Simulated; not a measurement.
# Cu2Se, PBE: a self-consistent calculation at fixed positions

Program: an electronic-structure code (development build), plane waves with its own PAW datasets. The cell matches entry 9008064 of the Crystallography Open Database, at 1.047 times its volume per atom.

## Input

Lengths are in Å, energies in eV and positions fractional. Keys for the starting density, mixing and convergence are left out.

```yaml
crystal:
  lattice:
    - [0.0, 2.96484968, 2.96484968]
    - [2.96484968, 0.0, 2.96484968]
    - [2.96484968, 2.96484968, 0.0]
  atoms:
    - { symbol: Cu, position: [0.25, 0.25, 0.25], spin: 1.0 }
    - { symbol: Cu, position: [0.5, 0.5, 0.5], spin: 1.0 }
    - { symbol: Se, position: [0.0, 0.0, 0.0] }
kpoints:
  mp_grid: { grid: [5, 5, 5], shift: [0.0, 0.0, 0.0] }
magnetization:
  spin_polarized: true
scf:
  occupations: { method: gaussian, width: 0.2365 }
hamiltonian:
  pseudopotentials: { kind: paw }
  xc: pbe
basis:
  ecutwfc: 420
```

## Result

- Free energy: -18719.2180 eV per cell, -6239.7393 eV per atom (its zero depends on the PAW datasets)
- Energy extrapolated to zero smearing: -18719.2061 eV per cell
- Valence electrons: 54
- k-points at the start of the run: 10
- Spin: collinear, with every site's spin moment under 0.01 μB

Electrons near each atom are the smooth valence density's integral over a sphere (radii in Å: Cu 1.40, Se 1.40). The spheres may overlap, only waves up to 11 Å⁻¹ are summed, and the values aren't ionic charges.

| Atom | Electrons |
|---|---|
| Cu 1 | 18.80 |
| Cu 2 | 18.40 |
| Se 3 | 15.04 |

Long-wave Fourier components of the smooth valence density, as its integral over the cell times exp(-iG·r), in electrons:

| h k l | d, Å | Re | Im |
|---|---|---|---|
| 0 0 1 | 3.424 | -3.64 | -15.4 |
| 0 1 0 | 3.424 | -3.64 | -15.4 |
| 1 0 0 | 3.424 | -3.64 | -15.4 |
| 1 1 1 | 3.424 | -3.64 | 15.4 |
| 0 1 1 | 2.965 | 10.8 | 0.00 |
| 1 0 1 | 2.965 | 10.8 | 0.00 |
| 1 1 0 | 2.965 | 10.8 | 0.00 |
| 1 2 1 | 2.096 | 31.8 | 0.00 |
| 2 1 1 | 2.096 | 31.8 | 0.00 |
| 0 1 -1 | 2.096 | 31.8 | 0.00 |
| 1 0 -1 | 2.096 | 31.8 | 0.00 |
| 1 1 2 | 2.096 | 31.8 | 0.00 |
| 1 -1 0 | 2.096 | 31.8 | 0.00 |
| 0 1 2 | 1.788 | -3.52 | 10.3 |

This state isn't known to be the ground state.
